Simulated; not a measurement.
# Cd2P2Se6, r2SCAN: a self-consistent calculation at fixed positions

Program: an electronic-structure code (development build), plane waves with its own PAW datasets. The cell is a known structure type with other elements put in, then strained and with its atoms displaced. It was generated, and needn't be a real material.

## Input

Lengths are in Å, energies in eV and positions fractional. Keys for the starting density, mixing and convergence are left out.

```yaml
crystal:
  lattice:
    - [3.194854, 5.589781, -0.109679]
    - [-3.188033, 5.585843, -0.110359]
    - [-3.189597, 1.728028, 6.762232]
  atoms:
    - { symbol: Cd, position: [0.323369, 0.283469, 0.035835] }
    - { symbol: Cd, position: [0.678628, 0.657829, 0.020726] }
    - { symbol: P, position: [0.043385, 0.944616, 0.145011] }
    - { symbol: P, position: [0.019473, 0.116157, 0.823922] }
    - { symbol: Se, position: [0.823849, 0.09447, 0.259653] }
    - { symbol: Se, position: [0.13399, 0.485208, 0.257988] }
    - { symbol: Se, position: [0.429645, 0.822178, 0.245708] }
    - { symbol: Se, position: [0.173925, 0.919391, 0.708511] }
    - { symbol: Se, position: [0.868271, 0.511002, 0.762405] }
    - { symbol: Se, position: [0.62488, 0.160025, 0.72081] }
kpoints:
  mp_grid: { grid: [4, 4, 3], shift: [0.0, 0.0, 0.5] }
magnetization:
  spin_polarized: false
scf:
  occupations: { method: fermi_dirac, width: 0.1269 }
  lower_state_search: "off"
hamiltonian:
  pseudopotentials: { kind: paw }
  xc: r2scan
basis:
  ecutwfc: 500
```

## Result

- Free energy: -50919.4553 eV per cell, -5091.9455 eV per atom (its zero depends on the PAW datasets)
- Energy extrapolated to zero smearing: -50919.4537 eV per cell
- Valence electrons: 146
- k-points at the start of the run: 26
- Spin: not polarised

Electrons near each atom are the smooth valence density's integral over a sphere (radii in Å: Cd 1.40, P 1.39, Se 1.40). The spheres may overlap, only waves up to 11 Å⁻¹ are summed, and the values aren't ionic charges.

| Atom | Electrons |
|---|---|
| Cd 1 | 18.78 |
| Cd 2 | 18.71 |
| P 3 | 6.25 |
| P 4 | 6.52 |
| Se 5 | 15.71 |
| Se 6 | 15.04 |
| Se 7 | 15.29 |
| Se 8 | 15.70 |
| Se 9 | 15.33 |
| Se 10 | 14.93 |

Long-wave Fourier components of the smooth valence density, as the integral over the cell of the density times exp(-iG·r), in electrons:

| h k l | d, Å | Re | Im |
|---|---|---|---|
| 0 0 1 | 6.795 | 33.4 | -6.60 |
| 1 1 0 | 5.441 | -10.4 | -7.60 |
| 1 0 0 | 5.324 | 0.52 | 2.60 |
| 0 1 1 | 5.319 | -6.30 | 2.28 |
| 1 0 -1 | 4.910 | 2.06 | -4.48 |
| 0 1 0 | 4.907 | 2.07 | -4.12 |
| 1 1 1 | 4.819 | -14.3 | -1.69 |
| 1 1 -1 | 3.840 | -29.0 | -12.1 |
| 1 0 1 | 3.717 | -22.7 | 6.64 |
| 0 1 2 | 3.714 | -19.7 | -6.76 |
| 0 0 2 | 3.398 | -42.5 | -16.7 |
| 1 0 -2 | 3.315 | -13.7 | -10.2 |
| 0 1 -1 | 3.315 | -19.6 | -3.61 |
| 1 1 2 | 3.233 | -20.1 | -2.66 |

This state isn't known to be the ground state.
